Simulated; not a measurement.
# Sn2Li2Ce2Tm2SO2, PBE: a self-consistent calculation at fixed positions

Program: an electronic-structure code (development build), plane waves with its own PAW datasets. The cell is a stack of two films. It was generated, and needn't be a real material.

## Input

Lengths are in Å, energies in eV and positions fractional. Keys for the starting density, mixing and convergence are left out.

```yaml
crystal:
  lattice:
    - [6.602036, 0.008929, -0.074597]
    - [-0.005734, -4.305714, -0.031942]
    - [-0.100556, 0.06705, 8.904711]
  atoms:
    - { symbol: Sn, position: [0.250695, 0.850163, 0.15812] }
    - { symbol: Sn, position: [0.764174, 0.405557, 0.466122] }
    - { symbol: Li, position: [0.517966, 0.366569, 0.16343] }
    - { symbol: Li, position: [0.019583, 0.883452, 0.455656] }
    - { symbol: Ce, position: [0.76569, 0.836375, 0.143632] }
    - { symbol: Ce, position: [0.28669, 0.331659, 0.466311] }
    - { symbol: Tm, position: [0.244673, 0.251375, 0.936996] }
    - { symbol: Tm, position: [0.685915, 0.256276, 0.733816] }
    - { symbol: S, position: [0.944222, 0.786289, 0.84845] }
    - { symbol: O, position: [0.575652, 0.307649, 0.952441] }
    - { symbol: O, position: [0.312898, 0.2676, 0.716691] }
kpoints:
  mp_grid: { grid: [3, 4, 2], shift: [0.5, 0.5, 0.0] }
magnetization:
  spin_polarized: false
scf:
  occupations: { method: methfessel_paxton, width: 0.1223 }
  lower_state_search: "off"
hamiltonian:
  pseudopotentials: { kind: paw }
  xc: pbe
basis:
  ecutwfc: 420
```

## Result

- Free energy: -53474.2077 eV per cell, -4861.2916 eV per atom (its zero depends on the PAW datasets)
- Energy extrapolated to zero smearing: -53474.2272 eV per cell
- Valence electrons: 122
- k-points at the start of the run: 12
- Spin: not polarised

Electrons near each atom are the smooth valence density's integral over a sphere (radii in Å: Sn 1.40, Li 1.40, Ce 1.40, Tm 1.40, S 1.32, O 0.95). The spheres may overlap, only waves up to 11 Å⁻¹ are summed, and the values aren't ionic charges.

| Atom | Electrons |
|---|---|
| Sn 1 | 12.46 |
| Sn 2 | 12.47 |
| Li 3 | 3.33 |
| Li 4 | 2.86 |
| Ce 5 | 9.26 |
| Ce 6 | 9.36 |
| Tm 7 | 21.21 |
| Tm 8 | 21.09 |
| S 9 | 5.29 |
| O 10 | 5.66 |
| O 11 | 5.67 |

Long-wave Fourier components of the smooth valence density, as its integral over the cell times exp(-iG·r), in electrons:

| h k l | d, Å | Re | Im |
|---|---|---|---|
| 0 0 1 | 8.902 | 14.8 | 14.6 |
| 1 0 0 | 6.601 | -10.1 | -2.44 |
| 1 0 -1 | 5.361 | 7.36 | -13.3 |
| 1 0 1 | 5.246 | -12.3 | -26.0 |
| 0 0 2 | 4.451 | 4.16 | 4.18 |
| 0 1 0 | 4.305 | -4.67 | -41.2 |
| 0 1 -1 | 3.899 | -22.9 | 6.12 |
| 0 1 1 | 3.853 | 48.8 | -5.00 |
| 1 0 -2 | 3.730 | -1.20 | -22.3 |
| 1 0 2 | 3.652 | 13.2 | -11.2 |
| 1 -1 0 | 3.611 | 7.86 | -28.0 |
| 1 1 0 | 3.601 | 4.09 | 11.2 |
| 1 1 -1 | 3.368 | 0.19 | 4.96 |
| 1 -1 1 | 3.346 | 21.7 | -1.77 |

This state isn't known to be the ground state.
